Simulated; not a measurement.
# CoSe4SnCu2, r2SCAN: a self-consistent calculation at fixed positions

Program: an electronic-structure code (development build), plane waves with its own PAW datasets. The cell matches entry 1533615 of the Crystallography Open Database, at 0.977 times its volume per atom.

## Input

Lengths are in Å, energies in eV and positions fractional. Keys for the starting density, mixing and convergence are left out.

```yaml
crystal:
  lattice:
    - [0.0, 5.62364, 0.0]
    - [5.62364, 0.0, 0.0]
    - [2.81182, 2.81182, -5.61342]
  atoms:
    - { symbol: Co, position: [0.0, 0.0, 0.0] }
    - { symbol: Se, position: [0.3702, 0.3702, 0.7384] }
    - { symbol: Se, position: [0.6298, 0.1086, 0.2616] }
    - { symbol: Se, position: [0.8914, 0.8914, 0.7384] }
    - { symbol: Se, position: [0.1086, 0.6298, 0.2616] }
    - { symbol: Sn, position: [0.5, 0.5, 0.0] }
    - { symbol: Cu, position: [0.75, 0.25, 0.5] }
    - { symbol: Cu, position: [0.25, 0.75, 0.5] }
kpoints:
  mp_grid: { grid: [4, 4, 3], shift: [0.0, 0.0, 0.0] }
magnetization:
  spin_polarized: false
scf:
  occupations: { method: gaussian, width: 0.0556 }
  lower_state_search: "off"
hamiltonian:
  pseudopotentials: { kind: paw }
  xc: r2scan
basis:
  ecutwfc: 500
```

## Result

- Free energy: -46346.4539 eV per cell, -5793.3067 eV per atom (its zero depends on the PAW datasets)
- Energy extrapolated to zero smearing: -46346.4464 eV per cell
- Valence electrons: 133
- k-points at the start of the run: 17
- Spin: not polarised

Electrons near each atom are the smooth valence density's integral over a sphere (radii in Å: Co 1.39, Se 1.40, Sn 1.40, Cu 1.40). The spheres may overlap, only waves up to 11 Å⁻¹ are summed, and the values aren't ionic charges.

| Atom | Electrons |
|---|---|
| Co 1 | 16.51 |
| Se 2 | 15.16 |
| Se 3 | 15.16 |
| Se 4 | 15.16 |
| Se 5 | 15.16 |
| Sn 6 | 12.32 |
| Cu 7 | 18.60 |
| Cu 8 | 18.60 |

Long-wave Fourier components of the smooth valence density, as its integral over the cell times exp(-iG·r), in electrons:

| h k l | d, Å | Re | Im |
|---|---|---|---|
| 0 0 1 | 5.613 | -12.0 | 0.00 |
| 0 1 0 | 5.028 | 6.51 | 0.00 |
| 0 1 1 | 5.028 | 6.52 | 0.00 |
| 1 0 0 | 5.028 | 6.51 | 0.00 |
| 1 0 1 | 5.028 | 6.52 | 0.00 |
| 1 1 1 | 3.977 | -8.17 | 0.00 |
| 1 -1 0 | 3.977 | -8.18 | 0.00 |
| 1 1 0 | 3.245 | 51.8 | 45.4 |
| 1 1 2 | 3.245 | 51.8 | -45.4 |
| 1 -1 1 | 3.245 | 51.8 | 45.4 |
| 1 -1 -1 | 3.245 | 51.8 | -45.4 |
| 0 1 2 | 3.115 | 2.22 | 0.00 |
| 0 1 -1 | 3.115 | 2.21 | 0.00 |
| 1 0 2 | 3.115 | 2.22 | 0.00 |

This state isn't known to be the ground state.
